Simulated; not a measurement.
# Pd2Ga4Tm2, PBE: a self-consistent calculation at fixed positions

Program: an electronic-structure code (development build), plane waves with its own PAW datasets. The cell matches entry 1523730 of the Crystallography Open Database, at 0.990 times its volume per atom.

## Input

Lengths are in Å, energies in eV and positions fractional. Keys for the starting density, mixing and convergence are left out.

```yaml
crystal:
  lattice:
    - [2.16993249, 4.97330187, 0.0]
    - [2.16993249, -4.97330187, 0.0]
    - [0.0, 0.0, -6.55265787]
  atoms:
    - { symbol: Pd, position: [0.8001, 0.1999, 0.75] }
    - { symbol: Pd, position: [0.1999, 0.8001, 0.25] }
    - { symbol: Ga, position: [0.3695, 0.6305, 0.94] }
    - { symbol: Ga, position: [0.6305, 0.3695, 0.44] }
    - { symbol: Ga, position: [0.6305, 0.3695, 0.06] }
    - { symbol: Ga, position: [0.3695, 0.6305, 0.56] }
    - { symbol: Tm, position: [0.0888, 0.9112, 0.75] }
    - { symbol: Tm, position: [0.9112, 0.0888, 0.25] }
kpoints:
  mp_grid: { grid: [5, 5, 3], shift: [0.0, 0.0, 0.0] }
magnetization:
  spin_polarized: true
scf:
  occupations: { method: fermi_dirac }
hamiltonian:
  pseudopotentials: { kind: paw }
  xc: pbe
basis:
  ecutwfc: 420
```

## Result

- Free energy: -54906.6897 eV per cell, -6863.3362 eV per atom (its zero depends on the PAW datasets)
- Energy extrapolated to zero smearing: -54906.4335 eV per cell
- Valence electrons: 134
- k-points at the start of the run: 38 (the crystal's symmetry wasn't imposed)
- Spin: collinear
- Total spin moment of the cell: about 2.9 μB

Electrons near each atom are the smooth valence density's integral over a sphere (radii in Å: Pd 1.40, Ga 1.40, Tm 1.40). The spheres may overlap, only waves up to 11 Å⁻¹ are summed, and the values aren't ionic charges. The spin moments are the program's own, from other spheres that don't overlap.

| Atom | Electrons | Spin moment, μB |
|---|---|---|
| Pd 1 | 17.56 | 0.01 |
| Pd 2 | 17.56 | 0.01 |
| Ga 3 | 12.25 | 0.00 |
| Ga 4 | 12.25 | 0.00 |
| Ga 5 | 12.25 | 0.00 |
| Ga 6 | 12.25 | 0.00 |
| Tm 7 | 20.90 | 1.41 |
| Tm 8 | 20.90 | 1.41 |

Long-wave Fourier components of the smooth valence density, as its integral over the cell times exp(-iG·r), in electrons:

| h k l | d, Å | Re | Im |
|---|---|---|---|
| 1 -1 0 | 4.973 | -10.6 | 0.00 |
| 0 1 0 | 3.978 | 10.9 | 0.00 |
| 1 0 0 | 3.978 | 10.9 | 0.00 |
| 1 -1 1 | 3.962 | 0.81 | 0.00 |
| 1 -1 -1 | 3.962 | -0.81 | 0.00 |
| 0 1 1 | 3.400 | -3.96 | 0.00 |
| 0 1 -1 | 3.400 | 3.96 | 0.00 |
| 1 0 1 | 3.400 | 3.96 | 0.00 |
| 1 0 -1 | 3.400 | -3.96 | 0.00 |
| 0 0 2 | 3.276 | -30.2 | 0.00 |
| 1 -1 2 | 2.736 | 2.60 | 0.00 |
| 1 -1 -2 | 2.736 | 2.60 | 0.00 |
| 1 -2 0 | 2.635 | 6.33 | 0.00 |
| 2 -1 0 | 2.635 | 6.33 | 0.00 |

This state isn't known to be the ground state. An open f shell has many self-consistent states, and a run often ends in a higher one.
